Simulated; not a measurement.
# EuRbO2, r2SCAN with spin-orbit coupling: a self-consistent calculation at fixed positions

Program: an electronic-structure code (development build), plane waves with its own PAW datasets. The cell is strained, with displaced atoms. It was generated, and needn't be a real material.

## Input

Lengths are in Å, energies in eV and positions fractional. Keys for the starting density, mixing and convergence are left out.

```yaml
crystal:
  lattice:
    - [3.510549, 0.000982, 0.000135]
    - [-1.754424, 3.171176, -0.025864]
    - [-1.754746, 1.002443, 6.505643]
  atoms:
    - { symbol: Eu, position: [0.571844, 0.550832, 0.493964], spin: 7, spin_axis: [-0.25758, 0.14715, 0.95498] }
    - { symbol: Rb, position: [0.968382, 0.996218, 0.006187] }
    - { symbol: O, position: [0.234636, 0.803908, 0.649535] }
    - { symbol: O, position: [0.823194, 0.26293, 0.317766] }
kpoints:
  mp_grid: { grid: [6, 6, 3], shift: [0.5, 0.5, 0.5] }
magnetization:
  noncollinear: true
  spin_orbit: true
scf:
  occupations: { method: fermi_dirac }
hamiltonian:
  pseudopotentials: { kind: paw_fr }
  xc: r2scan
basis:
  ecutwfc: 500
```

## Result

- Free energy: -13177.8227 eV per cell, -3294.4557 eV per atom (its zero depends on the PAW datasets)
- Energy extrapolated to zero smearing: -13177.8092 eV per cell
- Valence electrons: 38
- k-points at the start of the run: 108
- Spin: spinor wavefunctions
- Total spin moment of the cell: about (-1.5, 0.9, 5.7) μB

Electrons near each atom are the smooth valence density's integral over a sphere (radii in Å: Eu 1.40, Rb 1.40, O 0.95). The spheres may overlap, only waves up to 11 Å⁻¹ are summed, and the values aren't ionic charges. The spin moments are the program's own, under a smooth weight round each atom that overlaps its neighbours', so an atom can show some of a neighbour's spin and they needn't add up to the total.

| Atom | Electrons | Spin moment (x, y, z), μB |
|---|---|---|
| Eu 1 | 14.89 | -1.50, 0.86, 5.56 |
| Rb 2 | 7.51 | 0.00, 0.00, 0.00 |
| O 3 | 5.71 | -0.02, 0.01, 0.07 |
| O 4 | 5.68 | 0.00, 0.00, 0.01 |

Long-wave Fourier components of the smooth valence density, as its integral over the cell times exp(-iG·r), in electrons:

| h k l | d, Å | Re | Im |
|---|---|---|---|
| 0 0 1 | 6.514 | -13.1 | -1.46 |
| 0 0 2 | 3.257 | 10.1 | -0.55 |
| 0 1 0 | 3.139 | -3.85 | 2.97 |
| 1 0 0 | 3.031 | -2.03 | 4.60 |
| 1 -1 -1 | 3.030 | -4.27 | 2.44 |
| 0 1 1 | 3.002 | 4.94 | -1.81 |
| 1 0 -1 | 2.937 | 3.82 | -1.01 |
| 1 -1 0 | 2.936 | 4.99 | -0.76 |
| 0 1 -1 | 2.680 | 18.1 | -4.88 |
| 1 0 1 | 2.591 | 16.7 | -3.24 |
| 1 -1 -2 | 2.590 | 17.9 | -2.04 |
| 0 1 2 | 2.443 | 1.60 | 1.71 |
| 1 0 -2 | 2.425 | 1.13 | 2.67 |
| 1 -1 1 | 2.424 | 1.33 | 1.94 |

This state isn't known to be the ground state.
